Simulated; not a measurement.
# SiCaO10Li2P2ZrH2, PBE: a self-consistent calculation at fixed positions

Program: an electronic-structure code (development build), plane waves with its own PAW datasets. The cell is a stack of two films. It was generated, and needn't be a real material.

## Input

Lengths are in Å, energies in eV and positions fractional. Keys for the starting density, mixing and convergence are left out.

```yaml
crystal:
  lattice:
    - [5.115875, 0.01872, -0.011137]
    - [-2.459425, -4.563702, 0.016196]
    - [-0.022229, -0.024722, 10.11078]
  atoms:
    - { symbol: Si, position: [0.140672, 0.027612, 0.136691] }
    - { symbol: Ca, position: [0.450479, 0.698943, 0.310907] }
    - { symbol: O, position: [0.329905, 0.222834, 0.273819] }
    - { symbol: O, position: [0.807495, 0.001047, 0.171601] }
    - { symbol: O, position: [0.089737, 0.653428, 0.137697] }
    - { symbol: O, position: [0.31568, 0.254037, 0.048456] }
    - { symbol: Li, position: [0.801633, 0.39276, 0.23685] }
    - { symbol: Li, position: [0.491389, 0.696441, 0.050486] }
    - { symbol: P, position: [0.791157, 0.239263, 0.610233] }
    - { symbol: P, position: [0.414063, 0.532536, 0.858119] }
    - { symbol: Zr, position: [0.085882, 0.89125, 0.422077] }
    - { symbol: H, position: [0.763255, 0.223325, 0.757844] }
    - { symbol: H, position: [0.405073, 0.550497, 0.69753] }
    - { symbol: O, position: [0.909102, 0.105564, 0.558367] }
    - { symbol: O, position: [0.444532, 0.064746, 0.566677] }
    - { symbol: O, position: [0.923001, 0.561259, 0.56668] }
    - { symbol: O, position: [0.234842, 0.71119, 0.895401] }
    - { symbol: O, position: [0.745671, 0.735277, 0.920073] }
    - { symbol: O, position: [0.285363, 0.302278, 0.902495] }
kpoints:
  mp_grid: { grid: [4, 4, 2], shift: [0.0, 0.0, 0.5] }
magnetization:
  spin_polarized: false
scf:
  occupations: { method: fermi_dirac }
  lower_state_search: "off"
hamiltonian:
  pseudopotentials: { kind: paw }
  xc: pbe
basis:
  ecutwfc: 420
```

## Result

- Free energy: -14250.8084 eV per cell, -750.0425 eV per atom (its zero depends on the PAW datasets)
- Energy extrapolated to zero smearing: -14250.6304 eV per cell
- Valence electrons: 104
- k-points at the start of the run: 16
- Spin: not polarised

Electrons near each atom are the smooth valence density's integral over a sphere (radii in Å: Si 1.40, Ca 1.40, O 0.95, Li 1.40, P 1.39, Zr 1.40, H 0.66). The spheres may overlap, only waves up to 11 Å⁻¹ are summed, and the values aren't ionic charges.

| Atom | Electrons |
|---|---|
| Si 1 | 7.29 |
| Ca 2 | 8.72 |
| O 3 | 5.80 |
| O 4 | 5.77 |
| O 5 | 5.64 |
| O 6 | 6.03 |
| Li 7 | 3.49 |
| Li 8 | 4.16 |
| P 9 | 10.09 |
| P 10 | 10.17 |
| Zr 11 | 10.14 |
| H 12 | 0.69 |
| H 13 | 0.63 |
| O 14 | 6.29 |
| O 15 | 5.79 |
| O 16 | 5.90 |
| O 17 | 5.69 |
| O 18 | 5.73 |
| O 19 | 6.43 |

Long-wave Fourier components of the smooth valence density, as its integral over the cell times exp(-iG·r), in electrons:

| h k l | d, Å | Re | Im |
|---|---|---|---|
| 0 0 1 | 10.111 | 0.95 | -12.2 |
| 0 0 2 | 5.055 | 9.73 | -0.04 |
| 0 1 0 | 4.555 | 4.11 | 5.98 |
| 1 0 0 | 4.495 | 2.75 | -13.3 |
| 1 -1 0 | 4.426 | 7.77 | -1.24 |
| 0 1 1 | 4.160 | -7.79 | -2.91 |
| 0 1 -1 | 4.145 | -16.4 | 9.84 |
| 1 0 -1 | 4.109 | -3.51 | -8.55 |
| 1 0 1 | 4.105 | -13.9 | -9.81 |
| 1 -1 -1 | 4.064 | 14.4 | 12.5 |
| 1 -1 1 | 4.045 | 11.6 | 3.61 |
| 0 1 2 | 3.392 | -8.50 | -4.90 |
| 0 1 -2 | 3.376 | 17.5 | 6.64 |
| 0 0 3 | 3.370 | -7.76 | 22.9 |

This state isn't known to be the ground state.
